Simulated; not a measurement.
# NaClIr2Li2Ga4, r2SCAN: a self-consistent calculation at fixed positions

Program: an electronic-structure code (development build), plane waves with its own PAW datasets. The cell is a stack of two films. It was generated, and needn't be a real material.

## Input

Lengths are in Å, energies in eV and positions fractional. Keys for the starting density, mixing and convergence are left out.

```yaml
crystal:
  lattice:
    - [4.115703, -0.046886, -0.025379]
    - [2.017248, 3.523998, -0.034785]
    - [-0.067793, -0.068154, 10.891665]
  atoms:
    - { symbol: Na, position: [0.102284, 0.111502, 0.206919] }
    - { symbol: Cl, position: [0.359034, 0.479043, 0.062069] }
    - { symbol: Ir, position: [0.881324, 0.113537, 0.429108], spin: 1.0 }
    - { symbol: Ir, position: [0.143996, 0.463055, 0.750281], spin: -1.0 }
    - { symbol: Li, position: [0.538685, 0.762247, 0.610482] }
    - { symbol: Li, position: [0.869278, 0.119209, 0.938554] }
    - { symbol: Ga, position: [0.173938, 0.444155, 0.514674] }
    - { symbol: Ga, position: [0.60687, 0.701689, 0.848157] }
    - { symbol: Ga, position: [0.527113, 0.776636, 0.341239] }
    - { symbol: Ga, position: [0.841792, 0.116631, 0.667834] }
kpoints:
  mp_grid: { grid: [5, 5, 2], shift: [0.5, 0.5, 0.5] }
magnetization:
  spin_polarized: true
scf:
  occupations: { method: methfessel_paxton, width: 0.0118 }
hamiltonian:
  pseudopotentials: { kind: paw }
  xc: r2scan
basis:
  ecutwfc: 500
```

## Result

- Free energy: -42044.4892 eV per cell, -4204.4489 eV per atom (its zero depends on the PAW datasets)
- Energy extrapolated to zero smearing: -42044.4892 eV per cell
- Valence electrons: 108
- k-points at the start of the run: 25
- Spin: collinear
- Total spin moment of the cell: about -0.1 μB

Electrons near each atom are the smooth valence density's integral over a sphere (radii in Å: Na 1.40, Cl 1.28, Ir 1.40, Li 1.40, Ga 1.40). The spheres may overlap, only waves up to 11 Å⁻¹ are summed, and the values aren't ionic charges. The spin moments are the program's own, from other spheres that don't overlap.

| Atom | Electrons | Spin moment, μB |
|---|---|---|
| Na 1 | 8.65 | 0.00 |
| Cl 2 | 6.26 | -0.01 |
| Ir 3 | 16.29 | -0.02 |
| Ir 4 | 16.34 | -0.02 |
| Li 5 | 3.33 | 0.00 |
| Li 6 | 2.89 | 0.00 |
| Ga 7 | 12.40 | 0.00 |
| Ga 8 | 12.38 | -0.01 |
| Ga 9 | 12.23 | -0.01 |
| Ga 10 | 12.45 | 0.00 |

Long-wave Fourier components of the smooth valence density, as its integral over the cell times exp(-iG·r), in electrons:

| h k l | d, Å | Re | Im |
|---|---|---|---|
| 0 0 1 | 10.890 | -24.0 | 13.0 |
| 0 0 2 | 5.445 | -9.11 | 11.8 |
| 0 0 3 | 3.630 | -3.71 | -14.8 |
| 1 0 0 | 3.595 | 10.6 | 0.45 |
| 0 1 0 | 3.546 | -3.06 | -5.54 |
| 1 1 0 | 3.524 | 3.13 | -6.74 |
| 1 0 -1 | 3.419 | -8.13 | -8.07 |
| 1 0 1 | 3.409 | -15.8 | 2.35 |
| 0 1 -1 | 3.385 | -6.36 | 24.5 |
| 1 1 -1 | 3.370 | 10.7 | 3.00 |
| 0 1 1 | 3.360 | -5.32 | -6.91 |
| 1 1 1 | 3.336 | -16.9 | -13.4 |
| 1 0 -2 | 3.006 | 11.8 | 12.8 |
| 1 0 2 | 2.994 | -10.9 | -12.3 |

This state isn't known to be the ground state.
